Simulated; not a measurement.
# BNd2, PBE: a self-consistent calculation at fixed positions

Program: an electronic-structure code (development build), plane waves with its own PAW datasets. The cell is a known structure type with other elements put in, then strained and with its atoms displaced. It was generated, and needn't be a real material.

## Input

Lengths are in Å, energies in eV and positions fractional. Keys for the starting density, mixing and convergence are left out.

```yaml
crystal:
  lattice:
    - [3.769141, -0.060381, -0.008384]
    - [-1.936862, 3.207364, -0.002196]
    - [-1.916248, 1.076709, 6.338247]
  atoms:
    - { symbol: B, position: [0.023676, 0.001058, 0.01456] }
    - { symbol: Nd, position: [0.298222, 0.731283, 0.796507] }
    - { symbol: Nd, position: [0.720496, 0.269891, 0.195074] }
kpoints:
  mp_grid: { grid: [6, 6, 3], shift: [0.5, 0.0, 0.0] }
magnetization:
  spin_polarized: false
scf:
  occupations: { method: fermi_dirac }
  lower_state_search: "off"
hamiltonian:
  pseudopotentials: { kind: paw }
  xc: pbe
basis:
  ecutwfc: 420
```

## Result

- Free energy: -14814.2029 eV per cell, -4938.0676 eV per atom (its zero depends on the PAW datasets)
- Energy extrapolated to zero smearing: -14813.7127 eV per cell
- Valence electrons: 31
- k-points at the start of the run: 54
- Spin: not polarised

Electrons near each atom are the smooth valence density's integral over a sphere (radii in Å: B 1.15, Nd 1.40). The spheres may overlap, only waves up to 11 Å⁻¹ are summed, and the values aren't ionic charges.

| Atom | Electrons |
|---|---|
| B 1 | 2.95 |
| Nd 2 | 11.69 |
| Nd 3 | 11.78 |

Long-wave Fourier components of the smooth valence density, as its integral over the cell times exp(-iG·r), in electrons:

| h k l | d, Å | Re | Im |
|---|---|---|---|
| 0 0 1 | 6.336 | 9.97 | -0.07 |
| 1 -1 -1 | 3.241 | 2.32 | -0.14 |
| 0 0 2 | 3.168 | -9.48 | -0.90 |
| 1 0 0 | 3.148 | -1.77 | -0.06 |
| 0 1 0 | 3.135 | -0.09 | -0.01 |
| 1 -1 0 | 3.105 | -11.1 | 0.46 |
| 1 0 -1 | 3.034 | -11.7 | 1.05 |
| 0 1 1 | 3.009 | -11.4 | -0.46 |
| 1 -1 -2 | 2.706 | 12.1 | -1.11 |
| 0 1 -1 | 2.646 | 11.1 | -0.18 |
| 1 0 1 | 2.644 | 10.4 | -0.62 |
| 1 -1 1 | 2.484 | -5.33 | -0.08 |
| 1 0 -2 | 2.453 | -2.72 | 0.47 |
| 0 1 2 | 2.432 | -3.79 | -0.44 |

This state isn't known to be the ground state.
